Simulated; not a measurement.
# Cl4Se4Nb2, a composed functional: a self-consistent calculation at fixed positions

Program: an electronic-structure code (development build), plane waves with its own PAW datasets. The cell is strained, with displaced atoms. It was generated, and needn't be a real material.

## Input

Lengths are in Å, energies in eV and positions fractional. Keys for the starting density, mixing and convergence are left out.

```yaml
crystal:
  lattice:
    - [6.453931, 0.038875, 0.006198]
    - [-3.187571, 5.695616, -0.047372]
    - [-2.669427, 1.720021, 6.575146]
  atoms:
    - { symbol: Cl, position: [0.539286, 0.344343, 0.204396] }
    - { symbol: Cl, position: [0.411909, 0.668279, 0.786278] }
    - { symbol: Se, position: [0.867116, 0.100242, 0.66301] }
    - { symbol: Se, position: [0.062865, 0.903381, 0.290916] }
    - { symbol: Cl, position: [0.137594, 0.456852, 0.235322] }
    - { symbol: Cl, position: [0.851036, 0.49062, 0.772562] }
    - { symbol: Se, position: [0.271274, 0.013928, 0.885668] }
    - { symbol: Se, position: [0.748996, 0.021224, 0.127288] }
    - { symbol: Nb, position: [0.169832, 0.264095, 0.009514] }
    - { symbol: Nb, position: [0.851753, 0.716375, 0.983747] }
kpoints:
  mp_grid: { grid: [3, 3, 3], shift: [0.5, 0.5, 0.0] }
magnetization:
  spin_polarized: false
scf:
  occupations: { method: methfessel_paxton, width: 0.2666 }
  lower_state_search: "off"
hamiltonian:
  pseudopotentials: { kind: paw }
  xc: { exchange: pbe, correlation: none }
basis:
  ecutwfc: 420
```

## Result

- Free energy: -34934.5453 eV per cell, -3493.4545 eV per atom (its zero depends on the PAW datasets)
- Energy extrapolated to zero smearing: -34934.5376 eV per cell
- Valence electrons: 118
- k-points at the start of the run: 14
- Spin: not polarised

Electrons near each atom are the smooth valence density's integral over a sphere (radii in Å: Cl 1.28, Se 1.40, Nb 1.40). The spheres may overlap, only waves up to 11 Å⁻¹ are summed, and the values aren't ionic charges.

| Atom | Electrons |
|---|---|
| Cl 1 | 6.40 |
| Cl 2 | 6.25 |
| Se 3 | 14.85 |
| Se 4 | 15.24 |
| Cl 5 | 6.25 |
| Cl 6 | 6.24 |
| Se 7 | 15.02 |
| Se 8 | 15.06 |
| Nb 9 | 11.55 |
| Nb 10 | 11.19 |

Long-wave Fourier components of the smooth valence density, as its integral over the cell times exp(-iG·r), in electrons:

| h k l | d, Å | Re | Im |
|---|---|---|---|
| 0 0 1 | 6.591 | 36.2 | -1.90 |
| 0 1 0 | 5.537 | 30.5 | -5.13 |
| 1 0 0 | 5.508 | 28.3 | 2.92 |
| 1 -1 -1 | 5.239 | 14.3 | 0.68 |
| 1 -1 0 | 5.045 | 17.0 | 1.20 |
| 0 1 1 | 4.876 | 7.86 | -2.67 |
| 1 0 -1 | 4.785 | 0.18 | -0.45 |
| 1 0 1 | 3.827 | -1.16 | -9.40 |
| 0 1 -1 | 3.801 | 2.73 | 1.44 |
| 1 -1 -2 | 3.544 | -29.5 | -3.22 |
| 1 -1 1 | 3.368 | 4.00 | -12.3 |
| 1 1 0 | 3.299 | 9.06 | 4.66 |
| 0 0 2 | 3.296 | -14.0 | -4.10 |
| 1 -2 -1 | 3.254 | -2.21 | -1.32 |

This state isn't known to be the ground state.
